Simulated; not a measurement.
# TlCl2, HSE06: a self-consistent calculation at fixed positions

Program: an electronic-structure code (development build), plane waves with its own PAW datasets. The system is an isolated atom, molecule or cluster in a periodic box.

## Input

Lengths are in Å, energies in eV and positions fractional. Keys for the starting density, mixing and convergence are left out.

```yaml
crystal:
  lattice:
    - [11.334524, 0.0, 0.0]
    - [0.0, 11.334524, 0.0]
    - [0.0, 0.0, 11.334524]
  atoms:
    - { symbol: Tl, position: [0.5, 0.5, 0.5] }
    - { symbol: Cl, position: [0.68475609, 0.5, 0.628170939] }
    - { symbol: Cl, position: [0.31524391, 0.5, 0.628170939] }
kpoints:
  mp_grid: { grid: [1, 1, 1], shift: [0, 0, 0] }
magnetization:
  spin_polarized: true
scf:
  occupations: { method: gaussian, width: 0.0516 }
hamiltonian:
  pseudopotentials: { kind: paw }
  xc: hse06
basis:
  ecutwfc: 420
```

## Result

- Free energy: -13608.6855 eV per cell, -4536.2285 eV per atom (its zero depends on the PAW datasets)
- Valence electrons: 27
- k-points at the start of the run: 1
- Spin: collinear
- Total spin moment of the cell: about 1.0 μB

Electrons near each atom are the smooth valence density's integral over a sphere (radii in Å: Tl 1.40, Cl 1.28). The spheres may overlap, only waves up to 11 Å⁻¹ are summed, and the values aren't ionic charges. The spin moments are the program's own, from other spheres that don't overlap.

| Atom | Electrons | Spin moment, μB |
|---|---|---|
| Tl 1 | 11.13 | 0.14 |
| Cl 2 | 6.10 | 0.26 |
| Cl 3 | 6.10 | 0.26 |

Long-wave Fourier components of the smooth valence density, as its integral over the cell times exp(-iG·r), in electrons:

| h k l | d, Å | Re | Im |
|---|---|---|---|
| 0 0 1 | 11.335 | -21.5 | 9.94 |
| 0 1 0 | 11.335 | -25.7 | 0.00 |
| 1 0 0 | 11.335 | -17.4 | 0.00 |
| 0 1 1 | 8.015 | 20.4 | -9.40 |
| 0 1 -1 | 8.015 | 20.4 | 9.40 |
| 1 0 1 | 8.015 | 14.9 | -3.81 |
| 1 0 -1 | 8.015 | 14.9 | 3.81 |
| 1 1 0 | 8.015 | 16.6 | 0.00 |
| 1 -1 0 | 8.015 | 16.6 | 0.00 |
| 1 1 1 | 6.544 | -14.2 | 3.61 |
| 1 1 -1 | 6.544 | -14.2 | -3.61 |
| 1 -1 1 | 6.544 | -14.2 | 3.61 |
| 1 -1 -1 | 6.544 | -14.2 | -3.61 |
| 0 0 2 | 5.667 | 9.96 | -11.8 |

This state isn't known to be the ground state.
